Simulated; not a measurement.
# CrEu, a composed functional: a self-consistent calculation at fixed positions

Program: an electronic-structure code (development build), plane waves with its own PAW datasets. The cell is a known structure type with other elements put in, at an estimated volume. It was generated, and needn't be a real material.

## Input

Lengths are in Å, energies in eV and positions fractional. Keys for the starting density, mixing and convergence are left out.

```yaml
crystal:
  lattice:
    - [3.68164451, 0.0, 0.0]
    - [0.0, 3.68164451, 0.0]
    - [0.0, 0.0, 3.68164451]
  atoms:
    - { symbol: Cr, position: [0.5, 0.5, 0.5] }
    - { symbol: Eu, position: [0.0, 0.0, 0.0] }
kpoints:
  mp_grid: { grid: [3, 3, 3], shift: [0, 0, 0] }
magnetization:
  spin_polarized: false
scf:
  occupations: { method: methfessel_paxton, width: 0.2469 }
hamiltonian:
  pseudopotentials: { kind: paw }
  xc: { preset: r2scan0, exx: 0.301 }
basis:
  ecutwfc: 500
```

## Result

The hybrid ran on the mesh above. Its free energy and density were then corrected to a 5×5×5 mesh, by adding the change that an r2SCAN run showed between the two meshes.

- Free energy: -12146.1466 eV per cell, -6073.0733 eV per atom (its zero depends on the PAW datasets)
- Valence electrons: 31
- Spin: not polarised

Electrons near each atom are the smooth valence density's integral over a sphere (radii in Å: Cr 1.40, Eu 1.40). The spheres may overlap, only waves up to 11 Å⁻¹ are summed, and the values aren't ionic charges.

| Atom | Electrons |
|---|---|
| Cr 1 | 12.91 |
| Eu 2 | 14.60 |

Long-wave Fourier components of the smooth valence density, as its integral over the cell times exp(-iG·r), in electrons:

| h k l | d, Å | Re | Im |
|---|---|---|---|
| 0 0 1 | 3.682 | 0.62 | 0.00 |
| 0 1 0 | 3.682 | 0.56 | 0.00 |
| 1 0 0 | 3.682 | 0.64 | 0.00 |
| 0 1 1 | 2.603 | 16.6 | 0.00 |
| 0 1 -1 | 2.603 | 16.6 | 0.00 |
| 1 0 1 | 2.603 | 16.5 | 0.00 |
| 1 0 -1 | 2.603 | 16.4 | 0.00 |
| 1 1 0 | 2.603 | 16.6 | 0.00 |
| 1 -1 0 | 2.603 | 16.5 | 0.00 |
| 1 1 1 | 2.126 | -0.50 | 0.00 |
| 1 1 -1 | 2.126 | -0.60 | 0.00 |
| 1 -1 1 | 2.126 | -0.49 | 0.00 |
| 1 -1 -1 | 2.126 | -0.61 | 0.00 |
| 0 0 2 | 1.841 | 11.0 | 0.00 |

This state isn't known to be the ground state.
